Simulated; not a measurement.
# Ag2S6Hg2As2, r2SCAN: a self-consistent calculation at fixed positions

Program: an electronic-structure code (development build), plane waves with its own PAW datasets. The cell is a crystal's, with a point defect. It was generated, and needn't be a real material.

## Input

Lengths are in Å, energies in eV and positions fractional. Keys for the starting density, mixing and convergence are left out.

```yaml
crystal:
  lattice:
    - [-7.472667, 0.080975, -0.112806]
    - [-1.261813, -5.220733, 2.84069]
    - [-1.379998, 5.402442, 3.126217]
  atoms:
    - { symbol: Ag, position: [0.742776, 0.972683, 0.013619] }
    - { symbol: Ag, position: [0.25801, 0.028424, 0.994439] }
    - { symbol: S, position: [0.203851, 0.721218, 0.353363] }
    - { symbol: Hg, position: [0.712904, 0.339564, 0.713247] }
    - { symbol: As, position: [0.71792, 0.661181, 0.366341] }
    - { symbol: As, position: [0.219427, 0.368332, 0.651559] }
    - { symbol: S, position: [0.575661, 0.430437, 0.438673] }
    - { symbol: S, position: [0.082212, 0.430762, 0.419717] }
    - { symbol: S, position: [0.020593, 0.183635, 0.762247] }
    - { symbol: Hg, position: [0.526393, 0.753419, 0.185648] }
    - { symbol: S, position: [0.56, 0.022388, 0.758241] }
    - { symbol: S, position: [0.065669, 0.764994, 0.017925] }
kpoints:
  mp_grid: { grid: [3, 4, 4], shift: [0.0, 0.0, 0.5] }
magnetization:
  spin_polarized: false
scf:
  occupations: { method: fermi_dirac }
  lower_state_search: "off"
hamiltonian:
  pseudopotentials: { kind: paw }
  xc: r2scan
basis:
  ecutwfc: 500
```

## Result

- Free energy: -58023.5618 eV per cell, -4835.2968 eV per atom (its zero depends on the PAW datasets)
- Energy extrapolated to zero smearing: -58023.4953 eV per cell
- Valence electrons: 144
- k-points at the start of the run: 24
- Spin: not polarised

Electrons near each atom are the smooth valence density's integral over a sphere (radii in Å: Ag 1.40, S 1.32, Hg 1.40, As 1.40). The spheres may overlap, only waves up to 11 Å⁻¹ are summed, and the values aren't ionic charges.

| Atom | Electrons |
|---|---|
| Ag 1 | 18.14 |
| Ag 2 | 18.16 |
| S 3 | 5.23 |
| Hg 4 | 18.75 |
| As 5 | 14.75 |
| As 6 | 14.42 |
| S 7 | 5.59 |
| S 8 | 5.49 |
| S 9 | 5.39 |
| Hg 10 | 18.99 |
| S 11 | 5.51 |
| S 12 | 5.40 |

Long-wave Fourier components of the smooth valence density, as the integral over the cell of the density times exp(-iG·r), in electrons:

| h k l | d, Å | Re | Im |
|---|---|---|---|
| 1 0 0 | 6.879 | -17.4 | 14.6 |
| 0 0 1 | 5.345 | 13.8 | 2.08 |
| 0 1 -1 | 5.305 | 0.00 | 14.3 |
| 1 0 1 | 5.182 | 0.08 | 10.8 |
| 0 1 0 | 5.109 | 5.86 | 4.41 |
| 1 1 0 | 4.969 | -11.0 | -19.6 |
| 1 1 -1 | 4.202 | 14.6 | -11.3 |
| 1 -1 1 | 4.199 | 7.60 | -10.9 |
| 1 0 -1 | 3.650 | -6.62 | -14.5 |
| 1 -1 0 | 3.571 | 6.95 | 8.90 |
| 2 0 1 | 3.498 | -5.18 | -10.1 |
| 2 0 0 | 3.439 | -38.3 | -31.1 |
| 2 1 0 | 3.431 | -5.91 | 28.0 |
| 1 1 1 | 3.255 | -13.2 | 8.46 |

This state isn't known to be the ground state.
